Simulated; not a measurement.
# KSn2Ag2, r2SCAN: a self-consistent calculation at fixed positions

Program: an electronic-structure code (development build), plane waves with its own PAW datasets. The cell is a known structure type with other elements put in, at an estimated volume. It was generated, and needn't be a real material.

## Input

Lengths are in Å, energies in eV and positions fractional. Keys for the starting density, mixing and convergence are left out.

```yaml
crystal:
  lattice:
    - [0.0, 4.801243, 0.0]
    - [4.801243, 0.0, 0.0]
    - [2.400621, 2.400621, -6.029827]
  atoms:
    - { symbol: K, position: [0.0, 0.0, 0.0] }
    - { symbol: Sn, position: [0.381, 0.381, 0.238] }
    - { symbol: Sn, position: [0.619, 0.619, 0.762] }
    - { symbol: Ag, position: [0.75, 0.25, 0.5] }
    - { symbol: Ag, position: [0.25, 0.75, 0.5] }
kpoints:
  mp_grid: { grid: [4, 4, 3], shift: [0.0, 0.0, 0.5] }
magnetization:
  spin_polarized: false
scf:
  occupations: { method: cold, width: 0.2886 }
  lower_state_search: "off"
hamiltonian:
  pseudopotentials: { kind: paw }
  xc: r2scan
basis:
  ecutwfc: 500
```

## Result

- Free energy: -28827.9211 eV per cell, -5765.5842 eV per atom (its zero depends on the PAW datasets)
- Energy extrapolated to zero smearing: -28827.9213 eV per cell
- Valence electrons: 75
- k-points at the start of the run: 17
- Spin: not polarised

Electrons near each atom are the smooth valence density's integral over a sphere (radii in Å: K 1.40, Sn 1.40, Ag 1.40). The spheres may overlap, only waves up to 11 Å⁻¹ are summed, and the values aren't ionic charges.

| Atom | Electrons |
|---|---|
| K 1 | 7.84 |
| Sn 2 | 12.22 |
| Sn 3 | 12.22 |
| Ag 4 | 18.02 |
| Ag 5 | 18.02 |

Long-wave Fourier components of the smooth valence density, as its integral over the cell times exp(-iG·r), in electrons:

| h k l | d, Å | Re | Im |
|---|---|---|---|
| 0 0 1 | 6.030 | -24.8 | 0.00 |
| 0 1 1 | 4.461 | -9.00 | 0.00 |
| 1 0 1 | 4.461 | -9.00 | 0.00 |
| 0 1 0 | 4.461 | -9.00 | 0.00 |
| 1 0 0 | 4.461 | -9.00 | 0.00 |
| 1 1 1 | 3.395 | -3.91 | 0.00 |
| 1 -1 0 | 3.395 | -3.93 | 0.00 |
| 0 1 2 | 3.082 | 15.5 | 0.00 |
| 0 1 -1 | 3.082 | 15.5 | 0.00 |
| 1 0 2 | 3.082 | 15.5 | 0.00 |
| 1 0 -1 | 3.082 | 15.5 | 0.00 |
| 0 0 2 | 3.015 | 14.2 | 0.00 |
| 1 1 0 | 2.958 | 31.2 | 0.00 |
| 1 1 2 | 2.958 | 31.2 | 0.00 |

This state isn't known to be the ground state.
